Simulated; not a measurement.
# Al2S2O4Br6, r2SCAN: a self-consistent calculation at fixed positions

Program: an electronic-structure code (development build), plane waves with its own PAW datasets. The cell is a known structure type with other elements put in, at an estimated volume. It was generated, and needn't be a real material.

## Input

Lengths are in Å, energies in eV and positions fractional. Keys for the starting density, mixing and convergence are left out.

```yaml
crystal:
  lattice:
    - [6.422221, 0.0, 0.0]
    - [-2.515418, 7.202643, 0.0]
    - [-2.319628, -1.439676, 7.638624]
  atoms:
    - { symbol: Al, position: [0.29391, 0.80173, 0.15625] }
    - { symbol: Al, position: [0.70609, 0.19827, 0.84375] }
    - { symbol: S, position: [0.38633, 0.75372, 0.77283] }
    - { symbol: S, position: [0.61367, 0.24628, 0.22717] }
    - { symbol: O, position: [0.382, 0.7677, 0.9637] }
    - { symbol: O, position: [0.618, 0.2323, 0.0363] }
    - { symbol: O, position: [0.5814, 0.9379, 0.7692] }
    - { symbol: O, position: [0.4186, 0.0621, 0.2308] }
    - { symbol: Br, position: [0.46215, 0.67201, 0.35508] }
    - { symbol: Br, position: [0.53785, 0.32799, 0.64492] }
    - { symbol: Br, position: [0.91884, 0.71687, 0.08914] }
    - { symbol: Br, position: [0.08116, 0.28313, 0.91086] }
    - { symbol: Br, position: [0.07711, 0.79712, 0.63785] }
    - { symbol: Br, position: [0.92289, 0.20288, 0.36215] }
kpoints:
  mp_grid: { grid: [3, 3, 3], shift: [0.5, 0.0, 0.0] }
magnetization:
  spin_polarized: false
scf:
  occupations: { method: cold, width: 0.0959 }
  lower_state_search: "off"
hamiltonian:
  pseudopotentials: { kind: paw }
  xc: r2scan
total_charge: -2
basis:
  ecutwfc: 500
```

## Result

- Free energy: -21919.9345 eV per cell, -1565.7096 eV per atom (its zero depends on the PAW datasets)
- Energy extrapolated to zero smearing: -21919.9345 eV per cell
- Valence electrons: 86
- k-points at the start of the run: 14
- Spin: not polarised

Electrons near each atom are the smooth valence density's integral over a sphere (radii in Å: Al 1.40, S 1.32, O 0.95, Br 1.40). The spheres may overlap, only waves up to 11 Å⁻¹ are summed, and the values aren't ionic charges.

| Atom | Electrons |
|---|---|
| Al 1 | 3.24 |
| Al 2 | 3.24 |
| S 3 | 7.19 |
| S 4 | 7.19 |
| O 5 | 5.96 |
| O 6 | 5.96 |
| O 7 | 5.94 |
| O 8 | 5.94 |
| Br 9 | 6.26 |
| Br 10 | 6.26 |
| Br 11 | 6.26 |
| Br 12 | 6.26 |
| Br 13 | 6.36 |
| Br 14 | 6.36 |

Long-wave Fourier components of the smooth valence density, as its integral over the cell times exp(-iG·r), in electrons:

| h k l | d, Å | Re | Im |
|---|---|---|---|
| 0 0 1 | 7.639 | 11.4 | 0.00 |
| 0 1 0 | 7.078 | 8.80 | 0.00 |
| 0 1 -1 | 5.750 | 9.87 | 0.00 |
| 1 0 0 | 5.725 | -17.0 | 0.00 |
| 1 -1 0 | 5.559 | -20.5 | 0.00 |
| 1 0 -1 | 5.540 | -6.38 | 0.00 |
| 1 -1 -1 | 4.921 | -2.77 | 0.00 |
| 0 1 1 | 4.770 | -5.56 | 0.00 |
| 1 -1 1 | 4.163 | -14.3 | 0.00 |
| 1 0 1 | 3.993 | 0.12 | 0.00 |
| 1 1 -1 | 3.959 | -4.66 | 0.00 |
| 0 0 2 | 3.819 | -7.89 | 0.00 |
| 1 1 0 | 3.818 | 7.66 | 0.00 |
| 1 0 -2 | 3.809 | 7.93 | 0.00 |

This state isn't known to be the ground state.
